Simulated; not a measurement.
# Ag2TmIn, a composed functional +U: a self-consistent calculation at fixed positions

Program: an electronic-structure code (development build), plane waves with its own PAW datasets. The cell is a known structure type with other elements put in, then strained and with its atoms displaced. It was generated, and needn't be a real material.

## Input

Lengths are in Å, energies in eV and positions fractional. Keys for the starting density, mixing and convergence are left out.

```yaml
crystal:
  lattice:
    - [-0.008138, 3.389349, 3.394742]
    - [3.187, 0.052652, 3.333952]
    - [3.261092, 3.402652, -0.021441]
  atoms:
    - { symbol: Ag, position: [0.251786, 0.244729, 0.28163] }
    - { symbol: Ag, position: [0.761263, 0.71084, 0.76646] }
    - { symbol: Tm, position: [0.487419, 0.55758, 0.45278] }
    - { symbol: In, position: [0.93211, 0.095061, 0.990849] }
kpoints:
  mp_grid: { grid: [5, 5, 5], shift: [0.5, 0.5, 0.0] }
magnetization:
  spin_polarized: false
scf:
  occupations: { method: methfessel_paxton, width: 0.0236 }
hamiltonian:
  pseudopotentials: { kind: paw }
  xc: { exchange: r2scan, correlation: pbesol }
  hubbard:
    projectors: all-electron-ortho-atomic
    sites: [{ species: In, l: d, u_eff: 7.01 }]
basis:
  ecutwfc: 500
```

## Result

- Free energy: -33778.2109 eV per cell, -8444.5527 eV per atom (its zero depends on the PAW datasets)
- Energy extrapolated to zero smearing: -33778.2111 eV per cell
- Valence electrons: 74
- k-points at the start of the run: 63
- Spin: not polarised

Electrons near each atom are the smooth valence density's integral over a sphere (radii in Å: Ag 1.40, Tm 1.40, In 1.40). The spheres may overlap, only waves up to 11 Å⁻¹ are summed, and the values aren't ionic charges.

| Atom | Electrons |
|---|---|
| Ag 1 | 18.37 |
| Ag 2 | 18.44 |
| Tm 3 | 21.14 |
| In 4 | 11.81 |

Eigenvalues of the Hubbard occupation matrices (for one spin):

- In 4 4d: 1.00 1.00 1.00 1.00 1.00

Long-wave Fourier components of the smooth valence density, as its integral over the cell times exp(-iG·r), in electrons:

| h k l | d, Å | Re | Im |
|---|---|---|---|
| 0 0 1 | 3.880 | -9.35 | -4.53 |
| 1 0 0 | 3.856 | -8.61 | 2.35 |
| 1 1 1 | 3.844 | -5.13 | -1.48 |
| 0 1 0 | 3.763 | -12.2 | 0.76 |
| 1 1 0 | 3.374 | -2.74 | -8.83 |
| 1 0 1 | 3.369 | -3.78 | 15.3 |
| 0 1 1 | 3.227 | -3.00 | -4.93 |
| 2 1 1 | 2.398 | 39.8 | 1.18 |
| 0 1 -1 | 2.370 | 34.9 | -5.94 |
| 1 0 -1 | 2.362 | 38.9 | 1.46 |
| 1 1 2 | 2.354 | 38.3 | -0.29 |
| 1 -1 0 | 2.307 | 34.3 | 6.93 |
| 1 2 1 | 2.303 | 36.0 | -6.51 |
| 2 1 0 | 2.043 | -6.11 | 3.71 |

This state isn't known to be the ground state.
